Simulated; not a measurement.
# La6Sn14Co4, a composed functional +U: a self-consistent calculation at fixed positions

Program: an electronic-structure code (development build), plane waves with its own PAW datasets. The cell is a slab in vacuum. It was generated, and needn't be a real material.

## Input

Lengths are in Å, energies in eV and positions fractional. Keys for the starting density, mixing and convergence are left out.

```yaml
crystal:
  lattice:
    - [13.534575, 0.0, 0.0]
    - [0.053251, 4.528768, 0.0]
    - [0.0, 0.0, 16.302155]
  atoms:
    - { symbol: La, position: [0.685434, 0.062548, 0.259446] }
    - { symbol: La, position: [0.732679, 0.078821, 0.533651] }
    - { symbol: La, position: [0.393681, 0.981055, 0.163762] }
    - { symbol: La, position: [0.459236, 0.026422, 0.424567] }
    - { symbol: Sn, position: [0.874044, 0.506859, 0.236688] }
    - { symbol: Sn, position: [0.916301, 0.489495, 0.513101] }
    - { symbol: Sn, position: [0.204035, 0.51275, 0.173477] }
    - { symbol: Sn, position: [0.285154, 0.522716, 0.451172] }
    - { symbol: La, position: [0.021374, 0.513958, 0.065855] }
    - { symbol: La, position: [0.069519, 0.488989, 0.347775] }
    - { symbol: Sn, position: [0.052518, 0.004797, 0.213316] }
    - { symbol: Sn, position: [0.108704, 0.05917, 0.495738] }
    - { symbol: Sn, position: [0.430176, 0.563808, 0.003531] }
    - { symbol: Sn, position: [0.503139, 0.524876, 0.292578] }
    - { symbol: Sn, position: [0.600055, 0.533777, 0.138744] }
    - { symbol: Sn, position: [0.649813, 0.516683, 0.399388] }
    - { symbol: Sn, position: [0.190456, 0.987007, 0.044304] }
    - { symbol: Sn, position: [0.242547, 0.995976, 0.328236] }
    - { symbol: Sn, position: [0.830961, 0.989044, 0.095755] }
    - { symbol: Sn, position: [0.897264, 0.023304, 0.368035] }
    - { symbol: Co, position: [0.28152, 0.513575, 0.035912], spin: 3.0 }
    - { symbol: Co, position: [0.313659, 0.525919, 0.321316], spin: 3.0 }
    - { symbol: Co, position: [0.770527, 0.449267, 0.109592], spin: 3.0 }
    - { symbol: Co, position: [0.838287, 0.547335, 0.368519], spin: 3.0 }
kpoints:
  mp_grid: { grid: [2, 4, 1], shift: [0.5, 0.0, 0.0] }
magnetization:
  spin_polarized: true
scf:
  occupations: { method: fermi_dirac }
hamiltonian:
  pseudopotentials: { kind: paw }
  xc: { exchange: { slater: 0.51, pbe: 0.49 }, correlation: pbe }
  hubbard:
    projectors: all-electron-ortho-atomic
    sites: [{ species: Co, l: d, u_eff: 1.54 }]
basis:
  ecutwfc: 420
```

## Result

- Free energy: -139983.2051 eV per cell, -5832.6335 eV per atom (its zero depends on the PAW datasets)
- Energy extrapolated to zero smearing: -139982.9061 eV per cell
- Valence electrons: 330
- k-points at the start of the run: 4
- Spin: collinear

Electrons near each atom are the smooth valence density's integral over a sphere (radii in Å: La 1.40, Sn 1.40, Co 1.39). The spheres may overlap, only waves up to 11 Å⁻¹ are summed, and the values aren't ionic charges. The spin moments are the program's own, from other spheres that don't overlap.

| Atom | Electrons | Spin moment, μB |
|---|---|---|
| La 1 | 8.27 | 0.01 |
| La 2 | 8.17 | 0.00 |
| La 3 | 8.17 | 0.03 |
| La 4 | 8.20 | 0.00 |
| Sn 5 | 12.55 | 0.00 |
| Sn 6 | 12.23 | 0.00 |
| Sn 7 | 12.40 | 0.00 |
| Sn 8 | 12.52 | 0.00 |
| La 9 | 8.23 | 0.02 |
| La 10 | 8.36 | 0.00 |
| Sn 11 | 12.30 | -0.01 |
| Sn 12 | 12.09 | 0.00 |
| Sn 13 | 12.47 | 0.00 |
| Sn 14 | 12.52 | 0.00 |
| Sn 15 | 12.37 | 0.00 |
| Sn 16 | 12.45 | 0.00 |
| Sn 17 | 12.38 | -0.01 |
| Sn 18 | 12.48 | 0.00 |
| Sn 19 | 12.43 | 0.00 |
| Sn 20 | 12.49 | 0.00 |
| Co 21 | 17.07 | 0.89 |
| Co 22 | 17.20 | 0.00 |
| Co 23 | 16.93 | 0.97 |
| Co 24 | 17.26 | -0.02 |

Long-wave Fourier components of the smooth valence density, as its integral over the cell times exp(-iG·r), in electrons:

| h k l | d, Å | Re | Im |
|---|---|---|---|
| 0 0 1 | 16.302 | -13.8 | -185 |
| 1 0 0 | 13.534 | 21.2 | -11.6 |
| 1 0 1 | 10.413 | -16.0 | -27.2 |
| 1 0 -1 | 10.413 | -14.6 | -10.2 |
| 0 0 2 | 8.151 | 25.0 | 2.54 |
| 1 0 2 | 6.982 | 16.7 | -24.6 |
| 1 0 -2 | 6.982 | -5.75 | -4.34 |
| 2 0 0 | 6.767 | -46.8 | 31.8 |
| 2 0 1 | 6.250 | 5.59 | 20.7 |
| 2 0 -1 | 6.250 | -26.4 | -28.6 |
| 0 0 3 | 5.434 | 16.0 | -55.9 |
| 2 0 2 | 5.207 | -34.2 | 16.9 |
| 2 0 -2 | 5.207 | 5.56 | -3.43 |
| 1 0 3 | 5.043 | -14.4 | -30.0 |

This state isn't known to be the ground state.
